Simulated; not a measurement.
# Pt2Ge2Mg2, a composed functional: a self-consistent calculation at fixed positions

Program: an electronic-structure code (development build), plane waves with its own PAW datasets. The cell is a known structure type with other elements put in, then strained and with its atoms displaced. It was generated, and needn't be a real material.

## Input

Lengths are in Å, energies in eV and positions fractional. Keys for the starting density, mixing and convergence are left out.

```yaml
crystal:
  lattice:
    - [3.98488, -0.086581, -0.063105]
    - [-0.086581, 3.820794, -0.144532]
    - [-0.104146, -0.238532, 6.511983]
  atoms:
    - { symbol: Pt, position: [0.70217, 0.1629, 0.479335] }
    - { symbol: Pt, position: [0.201039, 0.74588, 0.460888] }
    - { symbol: Ge, position: [0.255418, 0.309673, 0.698259] }
    - { symbol: Ge, position: [0.765903, 0.79493, 0.245847] }
    - { symbol: Mg, position: [0.292301, 0.317178, 0.134925] }
    - { symbol: Mg, position: [0.777251, 0.768766, 0.871653] }
kpoints:
  mp_grid: { grid: [5, 5, 3], shift: [0.0, 0.5, 0.0] }
magnetization:
  spin_polarized: false
scf:
  occupations: { method: cold, width: 0.074 }
  lower_state_search: "off"
hamiltonian:
  pseudopotentials: { kind: paw }
  xc: { exchange: { rpbe: 0.71, rpw86: 0.29 }, correlation: vwn5 }
basis:
  ecutwfc: 420
```

## Result

- Free energy: -37862.6386 eV per cell, -6310.4398 eV per atom (its zero depends on the PAW datasets)
- Energy extrapolated to zero smearing: -37862.6381 eV per cell
- Valence electrons: 84
- k-points at the start of the run: 38
- Spin: not polarised

Electrons near each atom are the smooth valence density's integral over a sphere (radii in Å: Pt 1.40, Ge 1.40, Mg 1.40). The spheres may overlap, only waves up to 11 Å⁻¹ are summed, and the values aren't ionic charges.

| Atom | Electrons |
|---|---|
| Pt 1 | 17.75 |
| Pt 2 | 17.59 |
| Ge 3 | 13.45 |
| Ge 4 | 14.31 |
| Mg 5 | 9.06 |
| Mg 6 | 9.00 |

Long-wave Fourier components of the smooth valence density, as its integral over the cell times exp(-iG·r), in electrons:

| h k l | d, Å | Re | Im |
|---|---|---|---|
| 0 0 1 | 6.495 | -22.9 | -6.92 |
| 1 0 0 | 3.980 | 0.07 | 0.15 |
| 0 1 0 | 3.810 | 3.18 | 2.88 |
| 1 0 -1 | 3.447 | -8.52 | 3.02 |
| 0 1 -1 | 3.400 | -16.4 | 6.76 |
| 1 0 1 | 3.343 | 7.82 | 4.24 |
| 0 0 2 | 3.248 | 2.16 | 1.92 |
| 0 1 1 | 3.183 | 4.07 | -1.65 |
| 1 -1 0 | 2.818 | 11.9 | 5.24 |
| 1 1 0 | 2.691 | -12.7 | 23.9 |
| 1 -1 1 | 2.615 | 24.0 | 2.25 |
| 0 1 -2 | 2.569 | 24.1 | -7.27 |
| 1 0 -2 | 2.560 | 14.9 | -3.97 |
| 1 1 -1 | 2.556 | -23.3 | -3.71 |

This state isn't known to be the ground state.
